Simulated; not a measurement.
# V2H, a composed functional: a self-consistent calculation at fixed positions

Program: an electronic-structure code (development build), plane waves with its own PAW datasets. The cell is strained, with displaced atoms. It was generated, and needn't be a real material.

## Input

Lengths are in Å, energies in eV and positions fractional. Keys for the starting density, mixing and convergence are left out.

```yaml
crystal:
  lattice:
    - [2.178678, 1.456288, 0.000185]
    - [2.179098, -1.456913, 0.007577]
    - [0.409947, 0.010879, -4.305295]
  atoms:
    - { symbol: V, position: [0.965546, 0.907102, 0.046757], spin: 2.0 }
    - { symbol: V, position: [0.526146, 0.475876, 0.513034], spin: 2.0 }
    - { symbol: H, position: [0.849564, 0.709472, 0.711265] }
kpoints:
  mp_grid: { grid: [7, 7, 4], shift: [0.0, 0.0, 0.0] }
magnetization:
  spin_polarized: true
scf:
  occupations: { method: fermi_dirac }
hamiltonian:
  pseudopotentials: { kind: paw }
  xc: { exchange: r2scan, correlation: pbesol }
basis:
  ecutwfc: 500
```

## Result

- Free energy: -5857.3688 eV per cell, -1952.4563 eV per atom (its zero depends on the PAW datasets)
- Energy extrapolated to zero smearing: -5857.3371 eV per cell
- Valence electrons: 27
- k-points at the start of the run: 99
- Spin: collinear, with every site's spin moment under 0.01 μB

Electrons near each atom are the smooth valence density's integral over a sphere (radii in Å: V 1.40, H 0.66). The spheres may overlap, only waves up to 11 Å⁻¹ are summed, and the values aren't ionic charges.

| Atom | Electrons |
|---|---|
| V 1 | 12.66 |
| V 2 | 12.87 |
| H 3 | 0.87 |

Long-wave Fourier components of the smooth valence density, as its integral over the cell times exp(-iG·r), in electrons:

| h k l | d, Å | Re | Im |
|---|---|---|---|
| 0 0 1 | 4.306 | -0.62 | -1.40 |
| 0 1 0 | 2.420 | -1.26 | 3.35 |
| 1 0 0 | 2.418 | 0.24 | 3.10 |
| 1 1 0 | 2.169 | 10.0 | 4.55 |
| 1 0 1 | 2.160 | 11.7 | -1.79 |
| 0 1 1 | 2.154 | 11.6 | 1.93 |
| 0 0 2 | 2.153 | 10.7 | -4.66 |
| 0 1 -1 | 2.068 | 9.98 | 5.90 |
| 1 0 -1 | 2.059 | 11.2 | 2.02 |
| 1 1 1 | 2.014 | -0.74 | 2.85 |
| 1 1 -1 | 1.869 | -2.50 | 4.60 |
| 1 0 2 | 1.655 | -0.09 | -0.50 |
| 0 1 2 | 1.648 | 0.25 | -0.18 |
| 1 1 2 | 1.605 | 8.47 | 0.21 |

This state isn't known to be the ground state.
